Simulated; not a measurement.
# Ag2Sr4, PBE: a self-consistent calculation at fixed positions

Program: an electronic-structure code (development build), plane waves with its own PAW datasets. The cell is a known structure type with other elements put in, at an estimated volume. It was generated, and needn't be a real material.

## Input

Lengths are in Å, energies in eV and positions fractional. Keys for the starting density, mixing and convergence are left out.

```yaml
crystal:
  lattice:
    - [0.0, 4.16784, 4.16784]
    - [4.16784, 0.0, 4.16784]
    - [4.16784, 4.16784, 0.0]
  atoms:
    - { symbol: Ag, position: [0.0, 0.0, 0.0] }
    - { symbol: Ag, position: [0.25, 0.25, 0.25] }
    - { symbol: Sr, position: [0.625, 0.625, 0.625] }
    - { symbol: Sr, position: [0.125, 0.625, 0.625] }
    - { symbol: Sr, position: [0.625, 0.625, 0.125] }
    - { symbol: Sr, position: [0.625, 0.125, 0.625] }
kpoints:
  mp_grid: { grid: [4, 4, 4], shift: [0.0, 0.0, 0.0] }
magnetization:
  spin_polarized: false
scf:
  occupations: { method: fermi_dirac, width: 0.025 }
  lower_state_search: "off"
hamiltonian:
  pseudopotentials: { kind: paw }
  xc: pbe
basis:
  ecutwfc: 420
```

## Result

- Free energy: -29351.3727 eV per cell, -4891.8954 eV per atom (its zero depends on the PAW datasets)
- Energy extrapolated to zero smearing: -29351.3633 eV per cell
- Valence electrons: 78
- k-points at the start of the run: 8
- Spin: not polarised

Electrons near each atom are the smooth valence density's integral over a sphere (radii in Å: Ag 1.40, Sr 1.40). The spheres may overlap, only waves up to 11 Å⁻¹ are summed, and the values aren't ionic charges.

| Atom | Electrons |
|---|---|
| Ag 1 | 18.00 |
| Ag 2 | 18.00 |
| Sr 3 | 8.40 |
| Sr 4 | 8.40 |
| Sr 5 | 8.40 |
| Sr 6 | 8.40 |

Long-wave Fourier components of the smooth valence density, as its integral over the cell times exp(-iG·r), in electrons:

| h k l | d, Å | Re | Im |
|---|---|---|---|
| 0 0 1 | 4.813 | 6.13 | -6.13 |
| 0 1 0 | 4.813 | 6.13 | -6.13 |
| 1 0 0 | 4.813 | 6.13 | -6.13 |
| 1 1 1 | 4.813 | 6.13 | 6.13 |
| 0 1 -1 | 2.947 | 25.1 | 0.00 |
| 1 0 -1 | 2.947 | 25.1 | 0.00 |
| 1 1 2 | 2.947 | 25.1 | 0.00 |
| 1 2 1 | 2.947 | 25.1 | 0.00 |
| 1 -1 0 | 2.947 | 25.1 | 0.00 |
| 2 1 1 | 2.947 | 25.1 | 0.00 |
| 0 1 2 | 2.513 | 15.8 | 15.8 |
| 0 2 1 | 2.513 | 15.8 | 15.8 |
| 1 0 2 | 2.513 | 15.8 | 15.8 |
| 1 1 -1 | 2.513 | 15.8 | -15.8 |

This state isn't known to be the ground state.
